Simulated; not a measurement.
# TaF6Tl2, r2SCAN: a self-consistent calculation at fixed positions

Program: an electronic-structure code (development build), plane waves with its own PAW datasets. The cell is a known structure type with other elements put in, at an estimated volume. It was generated, and needn't be a real material.

## Input

Lengths are in Å, energies in eV and positions fractional. Keys for the starting density, mixing and convergence are left out.

```yaml
crystal:
  lattice:
    - [0.0, 4.123027, 4.123027]
    - [4.123027, 0.0, 4.123027]
    - [4.123027, 4.123027, 0.0]
  atoms:
    - { symbol: Ta, position: [0.0, 0.0, 0.0] }
    - { symbol: F, position: [0.7601, 0.2399, 0.7601] }
    - { symbol: F, position: [0.7601, 0.2399, 0.2399] }
    - { symbol: F, position: [0.2399, 0.7601, 0.2399] }
    - { symbol: F, position: [0.2399, 0.7601, 0.7601] }
    - { symbol: F, position: [0.7601, 0.7601, 0.2399] }
    - { symbol: F, position: [0.2399, 0.2399, 0.7601] }
    - { symbol: Tl, position: [0.75, 0.75, 0.75] }
    - { symbol: Tl, position: [0.25, 0.25, 0.25] }
kpoints:
  mp_grid: { grid: [4, 4, 4], shift: [0.0, 0.0, 0.0] }
magnetization:
  spin_polarized: false
scf:
  occupations: { method: gaussian, width: 0.195 }
  lower_state_search: "off"
hamiltonian:
  pseudopotentials: { kind: paw }
  xc: r2scan
basis:
  ecutwfc: 500
```

## Result

- Free energy: -37726.0843 eV per cell, -4191.7871 eV per atom (its zero depends on the PAW datasets)
- Energy extrapolated to zero smearing: -37725.9939 eV per cell
- Valence electrons: 81
- k-points at the start of the run: 8
- Spin: not polarised

Electrons near each atom are the smooth valence density's integral over a sphere (radii in Å: Ta 1.40, F 0.96, Tl 1.40). The spheres may overlap, only waves up to 11 Å⁻¹ are summed, and the values aren't ionic charges.

| Atom | Electrons |
|---|---|
| Ta 1 | 11.79 |
| F 2 | 6.75 |
| F 3 | 6.75 |
| F 4 | 6.75 |
| F 5 | 6.75 |
| F 6 | 6.75 |
| F 7 | 6.75 |
| Tl 8 | 11.15 |
| Tl 9 | 11.15 |

Long-wave Fourier components of the smooth valence density, as its integral over the cell times exp(-iG·r), in electrons:

| h k l | d, Å | Re | Im |
|---|---|---|---|
| 0 0 1 | 4.761 | 11.7 | 0.00 |
| 0 1 0 | 4.761 | 11.7 | 0.00 |
| 1 0 0 | 4.761 | 11.7 | 0.00 |
| 1 1 1 | 4.761 | 11.7 | 0.00 |
| 0 1 1 | 4.123 | 3.07 | 0.00 |
| 1 0 1 | 4.123 | 3.07 | 0.00 |
| 1 1 0 | 4.123 | 3.07 | 0.00 |
| 0 1 -1 | 2.915 | 9.12 | 0.00 |
| 1 0 -1 | 2.915 | 9.12 | 0.00 |
| 1 1 2 | 2.915 | 9.12 | 0.00 |
| 1 2 1 | 2.915 | 9.12 | 0.00 |
| 1 -1 0 | 2.915 | 9.12 | 0.00 |
| 2 1 1 | 2.915 | 9.12 | 0.00 |
| 0 1 2 | 2.486 | 4.49 | 0.00 |

This state isn't known to be the ground state.
